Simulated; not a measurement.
# Hg4Se4Cu4Cl4, a composed functional: a self-consistent calculation at fixed positions

Program: an electronic-structure code (development build), plane waves with its own PAW datasets. The cell is a crystal's, with a point defect. It was generated, and needn't be a real material.

## Input

Lengths are in Å, energies in eV and positions fractional. Keys for the starting density, mixing and convergence are left out.

```yaml
crystal:
  lattice:
    - [6.962547, -0.003928, 0.011654]
    - [-0.007215, 12.784346, 0.004073]
    - [0.007137, 0.001358, 4.266337]
  atoms:
    - { symbol: Hg, position: [0.102482, 0.256755, 0.005356] }
    - { symbol: Hg, position: [0.890541, 0.736264, 0.002609] }
    - { symbol: Hg, position: [0.607387, 0.239657, 0.005752] }
    - { symbol: Hg, position: [0.387772, 0.760659, 0.006962] }
    - { symbol: Se, position: [0.342194, 0.110902, 0.988949] }
    - { symbol: Se, position: [0.657771, 0.888328, 0.004103] }
    - { symbol: Se, position: [0.839447, 0.388968, 0.005498] }
    - { symbol: Se, position: [0.157781, 0.611834, 0.011564] }
    - { symbol: Cu, position: [0.246291, 0.045935, 0.499259] }
    - { symbol: Cu, position: [0.761347, 0.954059, 0.492323] }
    - { symbol: Cu, position: [0.746385, 0.451518, 0.504744] }
    - { symbol: Cl, position: [0.25962, 0.544404, 0.499483] }
    - { symbol: Cl, position: [0.353794, 0.376408, 0.499565] }
    - { symbol: Cl, position: [0.644842, 0.625127, 0.491681] }
    - { symbol: Cu, position: [0.848392, 0.122449, 0.485637] }
    - { symbol: Cl, position: [0.144164, 0.874326, 0.511949] }
kpoints:
  mp_grid: { grid: [3, 2, 4], shift: [0.0, 0.0, 0.0] }
magnetization:
  spin_polarized: false
scf:
  occupations: { method: fermi_dirac, width: 0.0104 }
  lower_state_search: "off"
hamiltonian:
  pseudopotentials: { kind: paw }
  xc: { exchange: r2scan, correlation: pbe }
basis:
  ecutwfc: 500
```

## Result

- Free energy: -108071.3622 eV per cell, -6754.4601 eV per atom (its zero depends on the PAW datasets)
- Energy extrapolated to zero smearing: -108071.3622 eV per cell
- Valence electrons: 248
- k-points at the start of the run: 14
- Spin: not polarised

Electrons near each atom are the smooth valence density's integral over a sphere (radii in Å: Hg 1.40, Se 1.40, Cu 1.40, Cl 1.28). The spheres may overlap, only waves up to 11 Å⁻¹ are summed, and the values aren't ionic charges.

| Atom | Electrons |
|---|---|
| Hg 1 | 18.57 |
| Hg 2 | 18.59 |
| Hg 3 | 18.60 |
| Hg 4 | 18.57 |
| Se 5 | 15.22 |
| Se 6 | 15.19 |
| Se 7 | 15.23 |
| Se 8 | 15.12 |
| Cu 9 | 18.46 |
| Cu 10 | 18.48 |
| Cu 11 | 18.46 |
| Cl 12 | 6.33 |
| Cl 13 | 6.26 |
| Cl 14 | 6.24 |
| Cu 15 | 18.27 |
| Cl 16 | 6.24 |

Long-wave Fourier components of the smooth valence density, as the integral over the cell of the density times exp(-iG·r), in electrons:

| h k l | d, Å | Re | Im |
|---|---|---|---|
| 0 1 0 | 12.784 | 20.2 | -11.9 |
| 1 0 0 | 6.963 | 7.88 | 22.0 |
| 0 2 0 | 6.392 | -10.4 | -6.20 |
| 1 -1 0 | 6.117 | -14.3 | -0.53 |
| 1 1 0 | 6.112 | -5.66 | -9.26 |
| 1 -2 0 | 4.711 | 43.9 | 17.0 |
| 1 2 0 | 4.706 | -42.8 | 2.53 |
| 0 0 1 | 4.266 | 28.0 | -4.63 |
| 0 3 0 | 4.261 | 0.24 | -18.1 |
| 0 1 1 | 4.048 | -18.9 | 10.9 |
| 0 1 -1 | 4.046 | -19.3 | 11.9 |
| 1 0 1 | 3.643 | -4.84 | -21.5 |
| 1 -3 0 | 3.636 | 13.2 | -7.77 |
| 1 3 0 | 3.633 | 9.51 | -15.3 |

This state isn't known to be the ground state.
